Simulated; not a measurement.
# Tb2Ge2Se8K2, PBEsol: a self-consistent calculation at fixed positions

Program: an electronic-structure code (development build), plane waves with its own PAW datasets. The cell is a known structure type with other elements put in, at an estimated volume. It was generated, and needn't be a real material.

## Input

Lengths are in Å, energies in eV and positions fractional. Keys for the starting density, mixing and convergence are left out.

```yaml
crystal:
  lattice:
    - [6.683097, 0.0, 0.0]
    - [0.0, 6.8628, 0.0]
    - [-2.750811, 0.0, 8.470141]
  atoms:
    - { symbol: Tb, position: [0.22959, 0.13737, 0.55137] }
    - { symbol: Tb, position: [0.77041, 0.63737, 0.44863] }
    - { symbol: Ge, position: [0.2207, 0.6024, 0.32269] }
    - { symbol: Ge, position: [0.7793, 0.1024, 0.67731] }
    - { symbol: Se, position: [0.0145, 0.872, 0.2949] }
    - { symbol: Se, position: [0.9855, 0.372, 0.7051] }
    - { symbol: Se, position: [0.0279, 0.8633, 0.7226] }
    - { symbol: Se, position: [0.9721, 0.3633, 0.2774] }
    - { symbol: Se, position: [0.5793, 0.101, 0.8377] }
    - { symbol: Se, position: [0.4207, 0.601, 0.1623] }
    - { symbol: Se, position: [0.5685, 0.0412, 0.4259] }
    - { symbol: Se, position: [0.4315, 0.5412, 0.5741] }
    - { symbol: K, position: [0.2665, 0.117, 0.0638] }
    - { symbol: K, position: [0.7335, 0.617, 0.9362] }
kpoints:
  mp_grid: { grid: [3, 3, 2], shift: [0.5, 0.0, 0.0] }
magnetization:
  spin_polarized: false
scf:
  occupations: { method: fermi_dirac, width: 0.1008 }
  lower_state_search: "off"
hamiltonian:
  pseudopotentials: { kind: paw }
  xc: pbesol
basis:
  ecutwfc: 420
```

## Result

- Free energy: -74611.5187 eV per cell, -5329.3942 eV per atom (its zero depends on the PAW datasets)
- Energy extrapolated to zero smearing: -74610.6260 eV per cell
- Valence electrons: 212
- k-points at the start of the run: 8
- Spin: not polarised

Electrons near each atom are the smooth valence density's integral over a sphere (radii in Å: Tb 1.40, Ge 1.40, Se 1.40, K 1.40). The spheres may overlap, only waves up to 11 Å⁻¹ are summed, and the values aren't ionic charges.

| Atom | Electrons |
|---|---|
| Tb 1 | 16.79 |
| Tb 2 | 16.79 |
| Ge 3 | 13.51 |
| Ge 4 | 13.51 |
| Se 5 | 15.13 |
| Se 6 | 15.13 |
| Se 7 | 15.11 |
| Se 8 | 15.11 |
| Se 9 | 15.14 |
| Se 10 | 15.14 |
| Se 11 | 15.12 |
| Se 12 | 15.12 |
| K 13 | 7.81 |
| K 14 | 7.81 |

Long-wave Fourier components of the smooth valence density, as its integral over the cell times exp(-iG·r), in electrons:

| h k l | d, Å | Re | Im |
|---|---|---|---|
| 0 0 1 | 8.470 | -54.7 | 0.00 |
| 1 0 0 | 6.356 | 12.8 | 0.00 |
| 1 0 -1 | 6.062 | 11.3 | 0.00 |
| 0 1 1 | 5.332 | 26.3 | 26.2 |
| 0 1 -1 | 5.332 | -26.3 | -26.2 |
| 1 1 0 | 4.663 | -1.96 | 5.56 |
| 1 -1 0 | 4.663 | 1.96 | 5.56 |
| 1 1 -1 | 4.543 | 14.1 | 0.04 |
| 1 -1 -1 | 4.543 | -14.1 | 0.04 |
| 1 0 1 | 4.465 | -28.8 | 0.00 |
| 0 0 2 | 4.235 | -24.7 | 0.00 |
| 1 0 -2 | 4.168 | -21.4 | 0.00 |
| 1 1 1 | 3.743 | 0.46 | -4.08 |
| 1 -1 1 | 3.743 | -0.46 | -4.08 |

This state isn't known to be the ground state.
